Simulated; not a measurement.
# NiMn3N, revPBE0: a self-consistent calculation at fixed positions

Program: an electronic-structure code (development build), plane waves with its own PAW datasets. The cell is strained, with displaced atoms. It was generated, and needn't be a real material.

## Input

Lengths are in Å, energies in eV and positions fractional. Keys for the starting density, mixing and convergence are left out.

```yaml
crystal:
  lattice:
    - [4.03437, -0.004954, -0.084865]
    - [-0.004954, 4.038775, 0.095707]
    - [-0.084865, 0.095707, 3.910367]
  atoms:
    - { symbol: Ni, position: [0.980041, 0.988129, 0.008693], spin: 2.0 }
    - { symbol: Mn, position: [0.985037, 0.493221, 0.497694], spin: 4.5 }
    - { symbol: Mn, position: [0.510615, 0.006352, 0.49728], spin: -4.5 }
    - { symbol: Mn, position: [0.5111, 0.502774, 0.007585], spin: -4.5 }
    - { symbol: "N", position: [0.503095, 0.517054, 0.508291] }
kpoints:
  mp_grid: { grid: [5, 5, 5], shift: [0, 0, 0] }
magnetization:
  spin_polarized: true
scf:
  occupations: { method: fermi_dirac, width: 0.0798 }
hamiltonian:
  pseudopotentials: { kind: paw }
  xc: revpbe0
basis:
  ecutwfc: 420
```

## Result

- Free energy: -17928.7486 eV per cell, -3585.7497 eV per atom (its zero depends on the PAW datasets)
- Energy extrapolated to zero smearing: -17928.7458 eV per cell
- Valence electrons: 68
- k-points at the start of the run: 63
- Spin: collinear
- Total spin moment of the cell: about -4.6 μB

Electrons near each atom are the smooth valence density's integral over a sphere (radii in Å: Ni 1.38, Mn 1.40, N 1.02). The spheres may overlap, only waves up to 11 Å⁻¹ are summed, and the values aren't ionic charges. The spin moments are the program's own, from other spheres that don't overlap.

| Atom | Electrons | Spin moment, μB |
|---|---|---|
| Ni 1 | 17.42 | -0.89 |
| Mn 2 | 14.54 | 3.54 |
| Mn 3 | 14.53 | -3.55 |
| Mn 4 | 14.68 | -3.47 |
| N 5 | 5.18 | 0.06 |

Long-wave Fourier components of the smooth valence density, as the integral over the cell of the density times exp(-iG·r), in electrons:

| h k l | d, Å | Re | Im |
|---|---|---|---|
| 0 1 0 | 4.035 | -0.73 | 0.80 |
| 1 0 0 | 4.032 | -0.80 | 4.79 |
| 0 0 1 | 3.904 | -0.68 | -1.56 |
| 0 1 1 | 2.876 | 6.49 | 1.20 |
| 1 0 -1 | 2.866 | 6.33 | 1.09 |
| 1 -1 0 | 2.853 | 6.52 | 0.21 |
| 1 1 0 | 2.851 | 6.36 | 1.05 |
| 1 0 1 | 2.747 | 6.49 | 0.30 |
| 0 1 -1 | 2.741 | 6.24 | 2.03 |
| 1 -1 -1 | 2.377 | 35.4 | 0.78 |
| 1 1 1 | 2.307 | 34.4 | 1.55 |
| 1 1 -1 | 2.298 | 34.1 | 2.79 |
| 1 -1 1 | 2.236 | 33.8 | -0.48 |
| 0 2 0 | 2.018 | 35.3 | 0.88 |

This state isn't known to be the ground state.
